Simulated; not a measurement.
# Te3Ce, PBE: a self-consistent calculation at fixed positions

Program: an electronic-structure code (development build), plane waves with its own PAW datasets. The cell is a known structure type with other elements put in, at an estimated volume. It was generated, and needn't be a real material.

## Input

Lengths are in Å, energies in eV and positions fractional. Keys for the starting density, mixing and convergence are left out.

```yaml
crystal:
  lattice:
    - [0.0, 4.365184, 4.365184]
    - [4.365184, 0.0, 4.365184]
    - [4.365184, 4.365184, 0.0]
  atoms:
    - { symbol: Te, position: [0.25, 0.25, 0.25] }
    - { symbol: Te, position: [0.75, 0.75, 0.75] }
    - { symbol: Te, position: [0.5, 0.5, 0.5] }
    - { symbol: Ce, position: [0.0, 0.0, 0.0] }
kpoints:
  mp_grid: { grid: [4, 4, 4], shift: [0.0, 0.0, 0.0] }
magnetization:
  spin_polarized: false
scf:
  occupations: { method: fermi_dirac }
  lower_state_search: "off"
hamiltonian:
  pseudopotentials: { kind: paw }
  xc: pbe
basis:
  ecutwfc: 420
```

## Result

- Free energy: -27515.9739 eV per cell, -6878.9935 eV per atom (its zero depends on the PAW datasets)
- Energy extrapolated to zero smearing: -27515.7140 eV per cell
- Valence electrons: 60
- k-points at the start of the run: 8
- Spin: not polarised

Electrons near each atom are the smooth valence density's integral over a sphere (radii in Å: Te 1.40, Ce 1.40). The spheres may overlap, only waves up to 11 Å⁻¹ are summed, and the values aren't ionic charges.

| Atom | Electrons |
|---|---|
| Te 1 | 13.92 |
| Te 2 | 13.92 |
| Te 3 | 13.81 |
| Ce 4 | 9.09 |

Long-wave Fourier components of the smooth valence density, as its integral over the cell times exp(-iG·r), in electrons:

| h k l | d, Å | Re | Im |
|---|---|---|---|
| 0 0 1 | 5.040 | -4.92 | 0.00 |
| 0 1 0 | 5.040 | -4.92 | 0.00 |
| 1 0 0 | 5.040 | -4.92 | 0.00 |
| 1 1 1 | 5.040 | -4.92 | 0.00 |
| 0 1 1 | 4.365 | -5.11 | 0.00 |
| 1 0 1 | 4.365 | -5.11 | 0.00 |
| 1 1 0 | 4.365 | -5.11 | 0.00 |
| 0 1 -1 | 3.087 | 33.5 | 0.00 |
| 1 0 -1 | 3.087 | 33.5 | 0.00 |
| 1 1 2 | 3.087 | 33.5 | 0.00 |
| 1 2 1 | 3.087 | 33.5 | 0.00 |
| 1 -1 0 | 3.087 | 33.5 | 0.00 |
| 2 1 1 | 3.087 | 33.5 | 0.00 |
| 1 1 -1 | 2.632 | -4.60 | 0.00 |

This state isn't known to be the ground state.
